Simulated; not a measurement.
# Ca3V2O8, r2SCAN: a self-consistent calculation at fixed positions

Program: an electronic-structure code (development build), plane waves with its own PAW datasets. The cell matches entry 9014364 of the Crystallography Open Database, at 1.000 times its volume per atom.

## Input

Lengths are in Å, energies in eV and positions fractional. Keys for the starting density, mixing and convergence are left out.

```yaml
crystal:
  lattice:
    - [4.83575, 2.71638, 0.0]
    - [4.83575, -2.71638, 0.0]
    - [3.20469, 0.0, -6.30343]
  atoms:
    - { symbol: Ca, position: [0.0, 0.0, 0.0] }
    - { symbol: Ca, position: [0.7997, 0.7997, 0.5998] }
    - { symbol: Ca, position: [0.2003, 0.2003, 0.4002] }
    - { symbol: V, position: [0.5926, 0.5926, 0.218] }
    - { symbol: V, position: [0.4074, 0.4074, 0.782] }
    - { symbol: O, position: [0.734, 0.734, 0.293] }
    - { symbol: O, position: [0.266, 0.266, 0.707] }
    - { symbol: O, position: [0.674, 0.674, 0.958] }
    - { symbol: O, position: [0.326, 0.326, 0.042] }
    - { symbol: O, position: [0.7867, 0.2487, 0.6942] }
    - { symbol: O, position: [0.7513, 0.2133, 0.3058] }
    - { symbol: O, position: [0.2133, 0.7513, 0.3058] }
    - { symbol: O, position: [0.2487, 0.7867, 0.6942] }
kpoints:
  mp_grid: { grid: [4, 4, 3], shift: [0.5, 0.5, 0.0] }
magnetization:
  spin_polarized: false
scf:
  occupations: { method: methfessel_paxton, width: 0.0473 }
  lower_state_search: "off"
hamiltonian:
  pseudopotentials: { kind: paw }
  xc: r2scan
basis:
  ecutwfc: 500
```

## Result

- Free energy: -15866.6374 eV per cell, -1220.5106 eV per atom (its zero depends on the PAW datasets)
- Energy extrapolated to zero smearing: -15866.6374 eV per cell
- Valence electrons: 104
- k-points at the start of the run: 16
- Spin: not polarised

Electrons near each atom are the smooth valence density's integral over a sphere (radii in Å: Ca 1.40, V 1.40, O 0.95). The spheres may overlap, only waves up to 11 Å⁻¹ are summed, and the values aren't ionic charges.

| Atom | Electrons |
|---|---|
| Ca 1 | 8.41 |
| Ca 2 | 8.45 |
| Ca 3 | 8.45 |
| V 4 | 15.03 |
| V 5 | 15.03 |
| O 6 | 5.79 |
| O 7 | 5.79 |
| O 8 | 5.80 |
| O 9 | 5.80 |
| O 10 | 5.75 |
| O 11 | 5.75 |
| O 12 | 5.75 |
| O 13 | 5.75 |

Long-wave Fourier components of the smooth valence density, as its integral over the cell times exp(-iG·r), in electrons:

| h k l | d, Å | Re | Im |
|---|---|---|---|
| 0 0 1 | 6.303 | -0.52 | 0.00 |
| 1 1 1 | 4.682 | -10.6 | 0.00 |
| 0 1 0 | 4.596 | -8.69 | 0.00 |
| 1 0 0 | 4.596 | -8.69 | 0.00 |
| 1 1 0 | 4.311 | 7.76 | 0.00 |
| 0 1 1 | 4.232 | 5.72 | 0.00 |
| 1 0 1 | 4.232 | 5.72 | 0.00 |
| 1 1 2 | 3.375 | -11.8 | 0.00 |
| 0 1 -1 | 3.349 | -14.6 | 0.00 |
| 1 0 -1 | 3.349 | -14.6 | 0.00 |
| 0 0 2 | 3.152 | -20.4 | 0.00 |
| 1 1 -1 | 2.983 | 19.9 | 0.00 |
| 0 1 2 | 2.953 | 19.3 | 0.00 |
| 1 0 2 | 2.953 | 19.3 | 0.00 |

This state isn't known to be the ground state.
